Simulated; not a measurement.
# RhO4H4, a composed functional: a self-consistent calculation at fixed positions

Program: an electronic-structure code (development build), plane waves with its own PAW datasets. The system is an isolated atom, molecule or cluster in a periodic box.

## Input

Lengths are in Å, energies in eV and positions fractional. Keys for the starting density, mixing and convergence are left out.

```yaml
crystal:
  lattice:
    - [12.757945, 0.0, 0.0]
    - [0.0, 12.809486, 0.0]
    - [0.0, 0.0, 13.327315]
  atoms:
    - { symbol: Rh, position: [0.451272144, 0.520927571, 0.471037975] }
    - { symbol: O, position: [0.612093957, 0.569262893, 0.452885088] }
    - { symbol: H, position: [0.652414962, 0.512116252, 0.418986593] }
    - { symbol: O, position: [0.348106211, 0.640183002, 0.411317118] }
    - { symbol: H, position: [0.347585038, 0.653813519, 0.332735498] }
    - { symbol: O, position: [0.419214642, 0.503952263, 0.632315066] }
    - { symbol: H, position: [0.467339691, 0.455031437, 0.667264502] }
    - { symbol: O, position: [0.423917658, 0.370506283, 0.395868088] }
    - { symbol: H, position: [0.482662017, 0.346186481, 0.362203848] }
kpoints:
  mp_grid: { grid: [1, 1, 1], shift: [0.0, 0.0, 0.0] }
magnetization:
  spin_polarized: false
scf:
  occupations: { method: fermi_dirac }
  lower_state_search: "off"
hamiltonian:
  pseudopotentials: { kind: paw }
  xc: { exchange: { slater: 0.61, pbe: 0.39 }, correlation: pbe }
basis:
  ecutwfc: 420
```

## Result

- Free energy: -8568.2453 eV per cell, -952.0273 eV per atom (its zero depends on the PAW datasets)
- Energy extrapolated to zero smearing: -8568.0724 eV per cell
- Valence electrons: 45
- k-points at the start of the run: 1
- Spin: not polarised

Electrons near each atom are the smooth valence density's integral over a sphere (radii in Å: Rh 1.40, O 0.95, H 0.66). The spheres may overlap, only waves up to 11 Å⁻¹ are summed, and the values aren't ionic charges.

| Atom | Electrons |
|---|---|
| Rh 1 | 15.65 |
| O 2 | 5.59 |
| H 3 | 0.96 |
| O 4 | 5.54 |
| H 5 | 0.82 |
| O 6 | 5.60 |
| H 7 | 0.98 |
| O 8 | 5.66 |
| H 9 | 1.16 |

Long-wave Fourier components of the smooth valence density, as its integral over the cell times exp(-iG·r), in electrons:

| h k l | d, Å | Re | Im |
|---|---|---|---|
| 0 0 1 | 13.327 | -38.1 | -8.12 |
| 0 1 0 | 12.809 | -38.3 | 5.00 |
| 1 0 0 | 12.758 | -36.9 | -12.0 |
| 0 1 1 | 9.235 | 33.8 | 0.04 |
| 0 1 -1 | 9.235 | 31.7 | -9.85 |
| 1 0 1 | 9.216 | 29.4 | 15.0 |
| 1 0 -1 | 9.216 | 33.4 | 3.44 |
| 1 1 0 | 9.039 | 33.1 | 6.67 |
| 1 -1 0 | 9.039 | 30.9 | 11.5 |
| 1 1 1 | 7.481 | -27.7 | -8.42 |
| 1 1 -1 | 7.481 | -28.7 | -0.10 |
| 1 -1 1 | 7.481 | -26.4 | -12.5 |
| 1 -1 -1 | 7.481 | -26.9 | -6.85 |
| 0 0 2 | 6.664 | 22.0 | 15.0 |

This state isn't known to be the ground state.
